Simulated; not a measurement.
# O6WZnSr2, PBE with spin-orbit coupling: a self-consistent calculation at fixed positions

Program: an electronic-structure code (development build), plane waves with its own PAW datasets. The cell is a crystal's, with a point defect. It was generated, and needn't be a real material.

## Input

Lengths are in Å, energies in eV and positions fractional. Keys for the starting density, mixing and convergence are left out.

```yaml
crystal:
  lattice:
    - [0.151347, 3.764463, 3.98105]
    - [4.103233, -0.12966, 4.262056]
    - [3.956337, 3.898573, 0.017237]
  atoms:
    - { symbol: O, position: [0.519397, 0.487097, 0.496] }
    - { symbol: W, position: [0.985441, 0.983833, 0.012568] }
    - { symbol: O, position: [0.73719, 0.276731, 0.265315] }
    - { symbol: O, position: [0.282313, 0.729184, 0.2734] }
    - { symbol: O, position: [0.298037, 0.724808, 0.708208] }
    - { symbol: O, position: [0.712446, 0.26125, 0.752553] }
    - { symbol: O, position: [0.298146, 0.245799, 0.731465] }
    - { symbol: Zn, position: [0.720217, 0.711638, 0.300965] }
    - { symbol: Sr, position: [0.242605, 0.239258, 0.258765] }
    - { symbol: Sr, position: [0.717479, 0.781661, 0.747009] }
kpoints:
  mp_grid: { grid: [4, 4, 4], shift: [0.5, 0.5, 0.0] }
magnetization:
  noncollinear: true
  spin_orbit: true
scf:
  occupations: { method: fermi_dirac, width: 0.0172 }
hamiltonian:
  pseudopotentials: { kind: paw_fr }
  xc: pbe
basis:
  ecutwfc: 420
```

## Result

- Free energy: -24212.9015 eV per cell, -2421.2902 eV per atom (its zero depends on the PAW datasets)
- Energy extrapolated to zero smearing: -24212.8989 eV per cell
- Valence electrons: 82
- k-points at the start of the run: 32
- Spin: spinor wavefunctions, with every site's spin moment under 0.01 μB

Electrons near each atom are the smooth valence density's integral over a sphere (radii in Å: O 0.95, W 1.40, Zn 1.40, Sr 1.40). The spheres may overlap, only waves up to 11 Å⁻¹ are summed, and the values aren't ionic charges.

| Atom | Electrons |
|---|---|
| O 1 | 5.50 |
| W 2 | 12.41 |
| O 3 | 5.55 |
| O 4 | 5.54 |
| O 5 | 5.55 |
| O 6 | 5.57 |
| O 7 | 5.53 |
| Zn 8 | 12.45 |
| Sr 9 | 8.11 |
| Sr 10 | 8.15 |

Long-wave Fourier components of the smooth valence density, as its integral over the cell times exp(-iG·r), in electrons:

| h k l | d, Å | Re | Im |
|---|---|---|---|
| 0 1 0 | 4.808 | 2.08 | 5.00 |
| 1 1 1 | 4.608 | -0.61 | 6.01 |
| 0 0 1 | 4.587 | -1.74 | -5.25 |
| 1 0 0 | 4.386 | -3.79 | 6.24 |
| 1 1 0 | 4.098 | 8.10 | -2.27 |
| 0 1 1 | 3.946 | 17.2 | 0.44 |
| 1 0 1 | 3.890 | 17.0 | -3.50 |
| 1 2 1 | 2.954 | 8.07 | -0.28 |
| 0 1 -1 | 2.919 | 8.39 | -4.58 |
| 1 1 2 | 2.777 | 15.1 | -0.87 |
| 1 -1 0 | 2.764 | 14.7 | -0.16 |
| 1 0 -1 | 2.743 | 7.94 | 2.00 |
| 2 1 1 | 2.733 | 7.26 | 0.81 |
| 1 2 0 | 2.551 | 5.09 | -0.40 |

This state isn't known to be the ground state.
